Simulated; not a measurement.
# Sm2Au6, PBE +U: a self-consistent calculation at fixed positions

Program: an electronic-structure code (development build), plane waves with its own PAW datasets. The cell matches entry 1510513 of the Crystallography Open Database, at 0.986 times its volume per atom.

## Input

Lengths are in Å, energies in eV and positions fractional. Keys for the starting density, mixing and convergence are left out.

```yaml
crystal:
  lattice:
    - [6.36736747, 0.0, 0.0]
    - [0.0, 4.94299623, 0.0]
    - [0.0, 0.0, 5.04452374]
  atoms:
    - { symbol: Sm, position: [0.0, 0.0, 0.655], spin: 5.0 }
    - { symbol: Sm, position: [0.5, 0.5, 0.345], spin: -5.0 }
    - { symbol: Au, position: [0.0, 0.5, 0.345] }
    - { symbol: Au, position: [0.5, 0.0, 0.655] }
    - { symbol: Au, position: [0.25, 0.0, 0.155] }
    - { symbol: Au, position: [0.75, 0.0, 0.155] }
    - { symbol: Au, position: [0.75, 0.5, 0.845] }
    - { symbol: Au, position: [0.25, 0.5, 0.845] }
kpoints:
  mp_grid: { grid: [3, 4, 4], shift: [0.0, 0.5, 0.5] }
magnetization:
  spin_polarized: true
scf:
  occupations: { method: fermi_dirac }
hamiltonian:
  pseudopotentials: { kind: paw }
  xc: pbe
  hubbard:
    projectors: all-electron-ortho-atomic
    sites: [{ species: Sm, l: f, u: 6.93, j: 0.9 }]
basis:
  ecutwfc: 420
```

## Result

- Free energy: -95387.8539 eV per cell, -11923.4817 eV per atom (its zero depends on the PAW datasets)
- Energy extrapolated to zero smearing: -95387.7964 eV per cell
- Valence electrons: 146
- k-points at the start of the run: 24 (the crystal's symmetry wasn't imposed)
- Spin: collinear
- Total spin moment of the cell: about 0.0 μB

Electrons near each atom are the smooth valence density's integral over a sphere (radii in Å: Sm 1.40, Au 1.40). The spheres may overlap, only waves up to 11 Å⁻¹ are summed, and the values aren't ionic charges. The spin moments are the program's own, from other spheres that don't overlap.

| Atom | Electrons | Spin moment, μB |
|---|---|---|
| Sm 1 | 13.68 | 5.05 |
| Sm 2 | 13.68 | -5.05 |
| Au 3 | 17.88 | 0.00 |
| Au 4 | 17.88 | 0.00 |
| Au 5 | 17.89 | 0.00 |
| Au 6 | 17.89 | 0.00 |
| Au 7 | 17.89 | 0.00 |
| Au 8 | 17.89 | 0.00 |

Long-wave Fourier components of the smooth valence density, as its integral over the cell times exp(-iG·r), in electrons:

| h k l | d, Å | Re | Im |
|---|---|---|---|
| 0 0 1 | 5.045 | 3.87 | 0.00 |
| 1 0 1 | 3.954 | 0.00 | -5.76 |
| 1 0 -1 | 3.954 | 0.00 | 5.77 |
| 1 1 0 | 3.905 | -6.93 | 0.00 |
| 1 -1 0 | 3.905 | -6.93 | 0.00 |
| 0 1 1 | 3.531 | 0.00 | -5.74 |
| 0 1 -1 | 3.531 | 0.00 | 5.74 |
| 2 0 0 | 3.184 | -6.50 | 0.00 |
| 1 1 1 | 3.088 | 3.67 | 0.00 |
| 1 1 -1 | 3.088 | 3.67 | 0.00 |
| 1 -1 1 | 3.088 | 3.67 | 0.00 |
| 1 -1 -1 | 3.088 | 3.67 | 0.00 |
| 2 0 1 | 2.692 | -44.1 | -0.01 |
| 2 0 -1 | 2.692 | -44.1 | -0.01 |

This state isn't known to be the ground state. An open f shell has many self-consistent states, and a run often ends in a higher one.
